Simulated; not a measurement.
# C8Sc6Rh, PBE: a self-consistent calculation at fixed positions

Program: an electronic-structure code (development build), plane waves with its own PAW datasets. The cell is a crystal's, with a point defect. It was generated, and needn't be a real material.

## Input

Lengths are in Å, energies in eV and positions fractional. Keys for the starting density, mixing and convergence are left out.

```yaml
crystal:
  lattice:
    - [5.566595, 0.059448, -0.053555]
    - [2.718253, -5.941977, 0.034794]
    - [1.593294, 0.070537, -5.35972]
  atoms:
    - { symbol: C, position: [0.274968, 0.252267, 0.931091] }
    - { symbol: C, position: [0.430343, 0.252056, 0.080903] }
    - { symbol: C, position: [0.697037, 0.748313, 0.095632] }
    - { symbol: C, position: [0.543988, 0.744728, 0.937222] }
    - { symbol: Sc, position: [0.309623, 0.383208, 0.509958] }
    - { symbol: Sc, position: [0.686581, 0.595451, 0.516189] }
    - { symbol: Sc, position: [0.761017, 0.998456, 0.749493] }
    - { symbol: Sc, position: [0.229662, 0.006067, 0.251116] }
    - { symbol: C, position: [0.065065, 0.73955, 0.42421] }
    - { symbol: C, position: [0.205296, 0.747922, 0.566386] }
    - { symbol: C, position: [0.966143, 0.242885, 0.581245] }
    - { symbol: C, position: [0.820527, 0.238659, 0.413405] }
    - { symbol: Rh, position: [0.295251, 0.988315, 0.732809] }
    - { symbol: Sc, position: [0.194212, 0.620741, 0.008636] }
    - { symbol: Sc, position: [0.77964, 0.397113, 0.995598] }
kpoints:
  mp_grid: { grid: [4, 3, 4], shift: [0.0, 0.5, 0.0] }
magnetization:
  spin_polarized: false
scf:
  occupations: { method: fermi_dirac }
  lower_state_search: "off"
hamiltonian:
  pseudopotentials: { kind: paw }
  xc: pbe
basis:
  ecutwfc: 420
```

## Result

- Free energy: -21228.7890 eV per cell, -1415.2526 eV per atom (its zero depends on the PAW datasets)
- Energy extrapolated to zero smearing: -21228.6829 eV per cell
- Valence electrons: 115
- k-points at the start of the run: 26
- Spin: not polarised

Electrons near each atom are the smooth valence density's integral over a sphere (radii in Å: C 1.06, Sc 1.40, Rh 1.40). The spheres may overlap, only waves up to 11 Å⁻¹ are summed, and the values aren't ionic charges.

| Atom | Electrons |
|---|---|
| C 1 | 4.27 |
| C 2 | 4.20 |
| C 3 | 4.08 |
| C 4 | 4.28 |
| Sc 5 | 9.91 |
| Sc 6 | 9.92 |
| Sc 7 | 9.95 |
| Sc 8 | 10.18 |
| C 9 | 4.39 |
| C 10 | 4.45 |
| C 11 | 4.22 |
| C 12 | 4.15 |
| Rh 13 | 16.73 |
| Sc 14 | 9.89 |
| Sc 15 | 9.94 |

Long-wave Fourier components of the smooth valence density, as its integral over the cell times exp(-iG·r), in electrons:

| h k l | d, Å | Re | Im |
|---|---|---|---|
| 0 1 0 | 5.970 | 4.74 | 0.62 |
| 0 0 1 | 5.343 | -1.64 | 14.4 |
| 1 0 0 | 4.886 | -3.40 | -14.5 |
| 1 1 0 | 4.833 | 0.47 | -14.9 |
| 1 0 1 | 4.241 | -3.17 | -2.40 |
| 1 1 1 | 4.160 | -0.61 | -1.68 |
| 0 1 -1 | 4.022 | -0.90 | -10.8 |
| 0 1 1 | 3.942 | -2.10 | 12.8 |
| 1 -1 0 | 3.210 | -1.15 | -11.2 |
| 1 1 -1 | 3.196 | -3.06 | 3.80 |
| 1 0 -1 | 3.191 | -1.96 | 5.37 |
| 1 2 0 | 3.164 | -2.53 | -8.53 |
| 1 -1 1 | 3.022 | -15.2 | -3.14 |
| 0 2 0 | 2.985 | 9.43 | 0.36 |

This state isn't known to be the ground state.
